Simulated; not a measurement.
# O6NdNbBa2, r2SCAN: a self-consistent calculation at fixed positions

Program: an electronic-structure code (development build), plane waves with its own PAW datasets. The cell is strained, with displaced atoms. It was generated, and needn't be a real material.

## Input

Lengths are in Å, energies in eV and positions fractional. Keys for the starting density, mixing and convergence are left out.

```yaml
crystal:
  lattice:
    - [3.007729, 3.060606, 4.154221]
    - [3.089232, -3.021718, 4.068855]
    - [3.103279, 2.939761, -4.12239]
  atoms:
    - { symbol: O, position: [0.303678, 0.984044, 0.22212] }
    - { symbol: O, position: [0.24076, 0.496504, 0.799376] }
    - { symbol: O, position: [0.703582, 0.08138, 0.828133] }
    - { symbol: O, position: [0.777173, 0.48977, 0.197595] }
    - { symbol: Nd, position: [0.002033, 0.494176, 0.51311] }
    - { symbol: O, position: [0.275917, 0.51762, 0.275665] }
    - { symbol: O, position: [0.750111, 0.401121, 0.707937] }
    - { symbol: Nb, position: [0.519766, 0.483462, 0.01952] }
    - { symbol: Ba, position: [0.817912, 0.937524, 0.191045] }
    - { symbol: Ba, position: [0.259583, 0.999746, 0.760659] }
kpoints:
  mp_grid: { grid: [4, 4, 4], shift: [0.0, 0.0, 0.0] }
magnetization:
  spin_polarized: false
scf:
  occupations: { method: fermi_dirac }
  lower_state_search: standard
hamiltonian:
  pseudopotentials: { kind: paw }
  xc: r2scan
basis:
  ecutwfc: 500
```

## Result

- Free energy: -27262.3842 eV per cell, -2726.2384 eV per atom (its zero depends on the PAW datasets)
- Energy extrapolated to zero smearing: -27262.2363 eV per cell
- Valence electrons: 83
- k-points at the start of the run: 36
- Spin: not polarised

Electrons near each atom are the smooth valence density's integral over a sphere (radii in Å: O 0.95, Nd 1.40, Nb 1.40, Ba 1.40). The spheres may overlap, only waves up to 11 Å⁻¹ are summed, and the values aren't ionic charges.

| Atom | Electrons |
|---|---|
| O 1 | 5.68 |
| O 2 | 5.73 |
| O 3 | 5.86 |
| O 4 | 5.79 |
| Nd 5 | 11.75 |
| O 6 | 5.78 |
| O 7 | 5.75 |
| Nb 8 | 12.39 |
| Ba 9 | 7.41 |
| Ba 10 | 7.35 |

Long-wave Fourier components of the smooth valence density, as its integral over the cell times exp(-iG·r), in electrons:

| h k l | d, Å | Re | Im |
|---|---|---|---|
| 0 0 1 | 5.003 | 7.00 | -0.63 |
| 1 0 0 | 4.966 | -0.25 | 0.51 |
| 1 1 0 | 4.910 | 2.97 | 0.43 |
| 0 1 -1 | 4.834 | -3.68 | -1.21 |
| 0 1 0 | 4.395 | -17.9 | -4.23 |
| 1 0 1 | 4.282 | -17.0 | 3.79 |
| 1 1 -1 | 4.136 | 16.6 | 1.74 |
| 1 1 1 | 3.095 | 10.4 | 4.41 |
| 1 0 -1 | 3.065 | -11.5 | 2.37 |
| 1 -1 1 | 3.039 | 10.5 | -7.16 |
| 2 1 0 | 2.984 | -11.1 | 5.05 |
| 0 1 -2 | 2.966 | -11.0 | -2.26 |
| 1 2 -1 | 2.962 | -12.2 | -2.15 |
| 0 1 1 | 2.667 | 8.14 | -0.06 |

This state isn't known to be the ground state.
